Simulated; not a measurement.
# Cu4O2Pd4, a composed functional: a self-consistent calculation at fixed positions

Program: an electronic-structure code (development build), plane waves with its own PAW datasets. The cell is a known structure type with other elements put in, at an estimated volume. It was generated, and needn't be a real material.

## Input

Lengths are in Å, energies in eV and positions fractional. Keys for the starting density, mixing and convergence are left out.

```yaml
crystal:
  lattice:
    - [0.0, 4.36976632, 3.39552223]
    - [0.0, -4.36976632, 3.39552223]
    - [4.41345034, 0.0, -3.39552223]
  atoms:
    - { symbol: Cu, position: [0.0, 0.0, 0.0] }
    - { symbol: Cu, position: [0.5, 0.0, 0.5] }
    - { symbol: Cu, position: [0.5, 0.0, 0.0] }
    - { symbol: Cu, position: [0.5, 0.5, 0.5] }
    - { symbol: O, position: [0.375, 0.125, 0.25] }
    - { symbol: O, position: [0.625, 0.875, 0.75] }
    - { symbol: Pd, position: [0.074, 0.824, 0.648] }
    - { symbol: Pd, position: [0.676, 0.426, 0.852] }
    - { symbol: Pd, position: [0.926, 0.176, 0.352] }
    - { symbol: Pd, position: [0.324, 0.574, 0.148] }
kpoints:
  mp_grid: { grid: [4, 4, 4], shift: [0.0, 0.0, 0.0] }
magnetization:
  spin_polarized: false
scf:
  occupations: { method: gaussian, width: 0.0426 }
  lower_state_search: "off"
hamiltonian:
  pseudopotentials: { kind: paw }
  xc:
    exchange: { pbe: { weight: 1.0, kappa: 1.166, mu: 0.1383 } }
    correlation: pbesol
basis:
  ecutwfc: 420
```

## Result

- Free energy: -55180.3631 eV per cell, -5518.0363 eV per atom (its zero depends on the PAW datasets)
- Energy extrapolated to zero smearing: -55180.3604 eV per cell
- Valence electrons: 160
- k-points at the start of the run: 18
- Spin: not polarised

Electrons near each atom are the smooth valence density's integral over a sphere (radii in Å: Cu 1.40, O 0.95, Pd 1.40). The spheres may overlap, only waves up to 11 Å⁻¹ are summed, and the values aren't ionic charges.

| Atom | Electrons |
|---|---|
| Cu 1 | 20.55 |
| Cu 2 | 20.55 |
| Cu 3 | 20.55 |
| Cu 4 | 20.55 |
| O 5 | 5.92 |
| O 6 | 5.92 |
| Pd 7 | 17.64 |
| Pd 8 | 17.64 |
| Pd 9 | 17.64 |
| Pd 10 | 17.64 |

Long-wave Fourier components of the smooth valence density, as its integral over the cell times exp(-iG·r), in electrons:

| h k l | d, Å | Re | Im |
|---|---|---|---|
| 0 1 0 | 4.583 | 27.5 | 0.00 |
| 0 1 -1 | 4.583 | 27.5 | 0.00 |
| 1 0 0 | 4.583 | -27.5 | 0.00 |
| 1 0 -1 | 4.583 | 27.5 | 0.00 |
| 1 -1 1 | 3.105 | 29.8 | 0.00 |
| 1 -1 -1 | 3.105 | -29.8 | 0.00 |
| 1 1 0 | 2.691 | 26.2 | 0.00 |
| 1 1 -2 | 2.691 | -26.2 | 0.00 |
| 0 2 -1 | 2.681 | 50.3 | 0.00 |
| 2 0 -1 | 2.681 | -50.3 | 0.00 |
| 0 1 1 | 2.579 | -2.12 | 0.00 |
| 0 1 -2 | 2.579 | -2.12 | 0.00 |
| 1 0 1 | 2.579 | -2.12 | 0.00 |
| 1 0 -2 | 2.579 | 2.12 | 0.00 |

This state isn't known to be the ground state.
